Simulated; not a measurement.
# GaMn3F, a composed functional: a self-consistent calculation at fixed positions

Program: an electronic-structure code (development build), plane waves with its own PAW datasets. The cell is a known structure type with other elements put in, at an estimated volume. It was generated, and needn't be a real material.

## Input

Lengths are in Å, energies in eV and positions fractional. Keys for the starting density, mixing and convergence are left out.

```yaml
crystal:
  lattice:
    - [3.998995, 0.0, 0.0]
    - [0.0, 3.998995, 0.0]
    - [0.0, 0.0, 3.998995]
  atoms:
    - { symbol: Ga, position: [0.0, 0.0, 0.0] }
    - { symbol: Mn, position: [0.0, 0.5, 0.5] }
    - { symbol: Mn, position: [0.5, 0.0, 0.5] }
    - { symbol: Mn, position: [0.5, 0.5, 0.0] }
    - { symbol: F, position: [0.5, 0.5, 0.5] }
kpoints:
  mp_grid: { grid: [3, 3, 3], shift: [0, 0, 0] }
magnetization:
  spin_polarized: false
scf:
  occupations: { method: fermi_dirac }
hamiltonian:
  pseudopotentials: { kind: paw }
  xc:
    exchange: pbe
    correlation: pbe
    exx: { coeff: 0.195, omega: 0.138 }
basis:
  ecutwfc: 420
```

## Result

The hybrid ran on the mesh above. Its free energy and density were then corrected to a 5×5×5 mesh, by adding the change that a PBE run showed between the two meshes.

- Free energy: -16276.1001 eV per cell, -3255.2200 eV per atom (its zero depends on the PAW datasets)
- Valence electrons: 65
- k-points at the start of the run: 4
- Spin: not polarised

Electrons near each atom are the smooth valence density's integral over a sphere (radii in Å: Ga 1.40, Mn 1.40, F 0.96). The spheres may overlap, only waves up to 11 Å⁻¹ are summed, and the values aren't ionic charges.

| Atom | Electrons |
|---|---|
| Ga 1 | 12.02 |
| Mn 2 | 14.57 |
| Mn 3 | 14.57 |
| Mn 4 | 14.57 |
| F 5 | 6.88 |

Long-wave Fourier components of the smooth valence density, as its integral over the cell times exp(-iG·r), in electrons:

| h k l | d, Å | Re | Im |
|---|---|---|---|
| 0 0 1 | 3.999 | -7.43 | 0.00 |
| 0 1 0 | 3.999 | -7.43 | 0.00 |
| 1 0 0 | 3.999 | -7.43 | 0.00 |
| 0 1 1 | 2.828 | 3.75 | 0.00 |
| 0 1 -1 | 2.828 | 3.75 | 0.00 |
| 1 0 1 | 2.828 | 3.75 | 0.00 |
| 1 0 -1 | 2.828 | 3.75 | 0.00 |
| 1 1 0 | 2.828 | 3.75 | 0.00 |
| 1 -1 0 | 2.828 | 3.75 | 0.00 |
| 1 1 1 | 2.309 | 29.0 | 0.00 |
| 1 1 -1 | 2.309 | 29.0 | 0.00 |
| 1 -1 1 | 2.309 | 29.0 | 0.00 |
| 1 -1 -1 | 2.309 | 29.0 | 0.00 |
| 0 0 2 | 2.000 | 33.4 | 0.00 |

This state isn't known to be the ground state.
